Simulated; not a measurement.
# In4Ag8Ce4, PBE: a self-consistent calculation at fixed positions

Program: an electronic-structure code (development build), plane waves with its own PAW datasets. The cell is strained, with displaced atoms. It was generated, and needn't be a real material.

## Input

Lengths are in Å, energies in eV and positions fractional. Keys for the starting density, mixing and convergence are left out.

```yaml
crystal:
  lattice:
    - [-3.604189, 3.684934, 7.267005]
    - [3.573064, -3.692813, 7.255382]
    - [3.610533, 3.71078, -0.009751]
  atoms:
    - { symbol: In, position: [0.304083, 0.228256, 0.043512] }
    - { symbol: In, position: [0.244178, 0.763674, 0.446909] }
    - { symbol: In, position: [0.780341, 0.266222, 0.478445] }
    - { symbol: In, position: [0.745454, 0.755018, 0.050132] }
    - { symbol: Ag, position: [0.105311, 0.154913, 0.47579] }
    - { symbol: Ag, position: [0.163248, 0.61563, 0.027872] }
    - { symbol: Ag, position: [0.632624, 0.121853, 0.983039] }
    - { symbol: Ag, position: [0.632964, 0.641409, 0.469277] }
    - { symbol: Ag, position: [0.373446, 0.382069, 0.433667] }
    - { symbol: Ag, position: [0.351958, 0.895818, 0.032925] }
    - { symbol: Ag, position: [0.854219, 0.376945, 0.976047] }
    - { symbol: Ag, position: [0.842066, 0.862119, 0.576978] }
    - { symbol: Ce, position: [0.030689, 0.998785, 0.968887] }
    - { symbol: Ce, position: [0.988359, 0.486601, 0.475541] }
    - { symbol: Ce, position: [0.525003, 0.988187, 0.523494] }
    - { symbol: Ce, position: [0.515559, 0.488281, 0.99113] }
kpoints:
  mp_grid: { grid: [2, 2, 4], shift: [0.5, 0.5, 0.5] }
magnetization:
  spin_polarized: false
scf:
  occupations: { method: fermi_dirac }
  lower_state_search: "off"
hamiltonian:
  pseudopotentials: { kind: paw }
  xc: pbe
basis:
  ecutwfc: 420
```

## Result

- Free energy: -109420.0611 eV per cell, -6838.7538 eV per atom (its zero depends on the PAW datasets)
- Energy extrapolated to zero smearing: -109419.5221 eV per cell
- Valence electrons: 252
- k-points at the start of the run: 8
- Spin: not polarised

Electrons near each atom are the smooth valence density's integral over a sphere (radii in Å: In 1.40, Ag 1.40, Ce 1.40). The spheres may overlap, only waves up to 11 Å⁻¹ are summed, and the values aren't ionic charges.

| Atom | Electrons |
|---|---|
| In 1 | 11.50 |
| In 2 | 11.42 |
| In 3 | 11.46 |
| In 4 | 11.44 |
| Ag 5 | 18.14 |
| Ag 6 | 18.05 |
| Ag 7 | 18.09 |
| Ag 8 | 18.13 |
| Ag 9 | 18.09 |
| Ag 10 | 18.14 |
| Ag 11 | 18.12 |
| Ag 12 | 18.11 |
| Ce 13 | 9.32 |
| Ce 14 | 9.34 |
| Ce 15 | 9.36 |
| Ce 16 | 9.33 |

Long-wave Fourier components of the smooth valence density, as its integral over the cell times exp(-iG·r), in electrons:

| h k l | d, Å | Re | Im |
|---|---|---|---|
| 1 0 0 | 8.405 | -4.87 | 4.16 |
| 0 1 0 | 8.386 | -0.08 | -2.15 |
| 1 1 0 | 7.261 | -2.49 | -5.03 |
| 0 0 1 | 5.176 | 2.67 | -15.6 |
| 1 -1 0 | 5.144 | -0.58 | 2.34 |
| 0 1 -1 | 4.454 | 5.70 | -13.7 |
| 1 0 1 | 4.447 | -26.6 | 1.52 |
| 2 1 0 | 4.384 | 11.3 | -21.2 |
| 1 2 0 | 4.376 | -10.2 | -5.83 |
| 1 0 -1 | 4.368 | 11.4 | -15.8 |
| 0 1 1 | 4.357 | 4.21 | 9.44 |
| 1 1 -1 | 4.222 | 8.75 | 6.12 |
| 1 1 1 | 4.207 | -2.67 | 8.23 |
| 2 0 0 | 4.202 | -29.5 | 3.03 |

This state isn't known to be the ground state.
